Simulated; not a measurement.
# Rb2Au8Sn4, PBE: a self-consistent calculation at fixed positions

Program: an electronic-structure code (development build), plane waves with its own PAW datasets. The cell is a known structure type with other elements put in, then strained and with its atoms displaced. It was generated, and needn't be a real material.

## Input

Lengths are in Å, energies in eV and positions fractional. Keys for the starting density, mixing and convergence are left out.

```yaml
crystal:
  lattice:
    - [-4.518825, 4.519031, 4.197613]
    - [4.501624, -4.525638, 4.186152]
    - [4.568424, 4.575237, -4.204761]
  atoms:
    - { symbol: Rb, position: [0.514522, 0.988243, 0.437996] }
    - { symbol: Rb, position: [0.977373, 0.491375, 0.478117] }
    - { symbol: Au, position: [0.22964, 0.242152, 0.296717] }
    - { symbol: Au, position: [0.798324, 0.12896, 0.05143] }
    - { symbol: Au, position: [0.953925, 0.920696, 0.713577] }
    - { symbol: Au, position: [0.031593, 0.772789, 0.004021] }
    - { symbol: Au, position: [0.683732, 0.398494, 0.914553] }
    - { symbol: Au, position: [0.24425, 0.236507, 0.682988] }
    - { symbol: Au, position: [0.40287, 0.696069, 0.968908] }
    - { symbol: Au, position: [0.608747, 0.561253, 0.290521] }
    - { symbol: Sn, position: [0.637364, 0.603004, 0.720988] }
    - { symbol: Sn, position: [0.418711, 0.121173, 0.00781] }
    - { symbol: Sn, position: [0.827466, 0.866127, 0.245886] }
    - { symbol: Sn, position: [0.076426, 0.353125, 0.035759] }
kpoints:
  mp_grid: { grid: [3, 3, 3], shift: [0.5, 0.5, 0.0] }
magnetization:
  spin_polarized: false
scf:
  occupations: { method: fermi_dirac }
  lower_state_search: "off"
hamiltonian:
  pseudopotentials: { kind: paw }
  xc: pbe
basis:
  ecutwfc: 420
```

## Result

- Free energy: -135825.3061 eV per cell, -9701.8076 eV per atom (its zero depends on the PAW datasets)
- Energy extrapolated to zero smearing: -135825.2172 eV per cell
- Valence electrons: 226
- k-points at the start of the run: 14
- Spin: not polarised

Electrons near each atom are the smooth valence density's integral over a sphere (radii in Å: Rb 1.40, Au 1.40, Sn 1.40). The spheres may overlap, only waves up to 11 Å⁻¹ are summed, and the values aren't ionic charges.

| Atom | Electrons |
|---|---|
| Rb 1 | 7.49 |
| Rb 2 | 7.52 |
| Au 3 | 17.87 |
| Au 4 | 18.18 |
| Au 5 | 17.88 |
| Au 6 | 17.89 |
| Au 7 | 18.00 |
| Au 8 | 17.80 |
| Au 9 | 17.77 |
| Au 10 | 17.93 |
| Sn 11 | 12.36 |
| Sn 12 | 12.23 |
| Sn 13 | 12.34 |
| Sn 14 | 12.63 |

Long-wave Fourier components of the smooth valence density, as its integral over the cell times exp(-iG·r), in electrons:

| h k l | d, Å | Re | Im |
|---|---|---|---|
| 0 0 1 | 6.457 | 52.5 | -1.75 |
| 1 -1 0 | 6.387 | 52.8 | -9.04 |
| 1 0 -1 | 6.169 | -2.84 | 4.03 |
| 0 1 -1 | 6.169 | 4.53 | 1.31 |
| 1 0 0 | 6.159 | 4.72 | 10.3 |
| 0 1 0 | 6.144 | -3.83 | -10.4 |
| 1 -1 1 | 4.547 | -11.3 | 4.23 |
| 1 -1 -1 | 4.535 | -43.5 | -2.16 |
| 1 1 -1 | 4.192 | 35.1 | -8.93 |
| 0 1 -2 | 3.675 | 7.04 | 20.7 |
| 1 0 -2 | 3.672 | 6.69 | 18.7 |
| 1 0 1 | 3.666 | 4.97 | 12.4 |
| 0 1 1 | 3.659 | -3.70 | 2.47 |
| 2 -1 0 | 3.645 | 14.4 | -3.22 |

This state isn't known to be the ground state.
